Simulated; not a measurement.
# Bi2Cl4Cu2S2, B3LYP: a self-consistent calculation at fixed positions

Program: an electronic-structure code (development build), plane waves with its own PAW datasets. The cell is strained, with displaced atoms. It was generated, and needn't be a real material.

## Input

Lengths are in Å, energies in eV and positions fractional. Keys for the starting density, mixing and convergence are left out.

```yaml
crystal:
  lattice:
    - [3.964348, -0.032372, -0.009123]
    - [2.034317, -6.271112, 0.041456]
    - [0.01976, 0.061882, -8.732428]
  atoms:
    - { symbol: Bi, position: [0.311082, 0.394827, 0.755614] }
    - { symbol: Bi, position: [0.702463, 0.593108, 0.245403] }
    - { symbol: Cl, position: [0.3461, 0.280734, 0.435538] }
    - { symbol: Cl, position: [0.652816, 0.696257, 0.939862] }
    - { symbol: Cl, position: [0.635244, 0.710598, 0.562774] }
    - { symbol: Cl, position: [0.330358, 0.29786, 0.066025] }
    - { symbol: Cu, position: [0.998772, 0.002053, 0.49777] }
    - { symbol: Cu, position: [0.99206, 0.997622, 2.8e-05] }
    - { symbol: S, position: [0.932167, 0.138942, 0.747014] }
    - { symbol: S, position: [0.060905, 0.87295, 0.252947] }
kpoints:
  mp_grid: { grid: [3, 2, 1], shift: [0, 0, 0] }
magnetization:
  spin_polarized: false
scf:
  occupations: { method: cold, width: 0.2869 }
hamiltonian:
  pseudopotentials: { kind: paw }
  xc: b3lyp
basis:
  ecutwfc: 420
```

## Result

The hybrid ran on the mesh above. Its free energy and density were then corrected to a 5×3×2 mesh, by adding the change that a BLYP run showed between the two meshes.

- Free energy: -44247.3509 eV per cell, -4424.7351 eV per atom (its zero depends on the PAW datasets)
- Valence electrons: 108
- k-points at the start of the run: 4
- Spin: not polarised

Electrons near each atom are the smooth valence density's integral over a sphere (radii in Å: Bi 1.40, Cl 1.28, Cu 1.40, S 1.32). The spheres may overlap, only waves up to 11 Å⁻¹ are summed, and the values aren't ionic charges.

| Atom | Electrons |
|---|---|
| Bi 1 | 12.63 |
| Bi 2 | 12.57 |
| Cl 3 | 6.23 |
| Cl 4 | 6.23 |
| Cl 5 | 6.22 |
| Cl 6 | 6.23 |
| Cu 7 | 18.44 |
| Cu 8 | 18.32 |
| S 9 | 5.48 |
| S 10 | 5.42 |

Long-wave Fourier components of the smooth valence density, as its integral over the cell times exp(-iG·r), in electrons:

| h k l | d, Å | Re | Im |
|---|---|---|---|
| 0 0 1 | 8.732 | 0.64 | -0.56 |
| 0 1 0 | 6.254 | 15.5 | -1.09 |
| 0 1 -1 | 5.120 | -13.4 | 0.59 |
| 0 1 1 | 5.050 | 9.99 | 0.33 |
| 0 0 2 | 4.366 | 18.3 | 0.40 |
| 1 1 0 | 3.797 | 21.5 | -0.04 |
| 1 0 0 | 3.761 | 21.7 | 0.76 |
| 0 1 -2 | 3.604 | 37.7 | 0.48 |
| 0 1 2 | 3.556 | 39.1 | 1.44 |
| 1 1 1 | 3.482 | -9.73 | 1.51 |
| 1 1 -1 | 3.482 | 9.07 | 0.84 |
| 1 0 1 | 3.465 | 9.22 | -0.47 |
| 1 0 -1 | 3.443 | -8.49 | 1.86 |
| 0 2 0 | 3.127 | 21.6 | -0.07 |

This state isn't known to be the ground state.
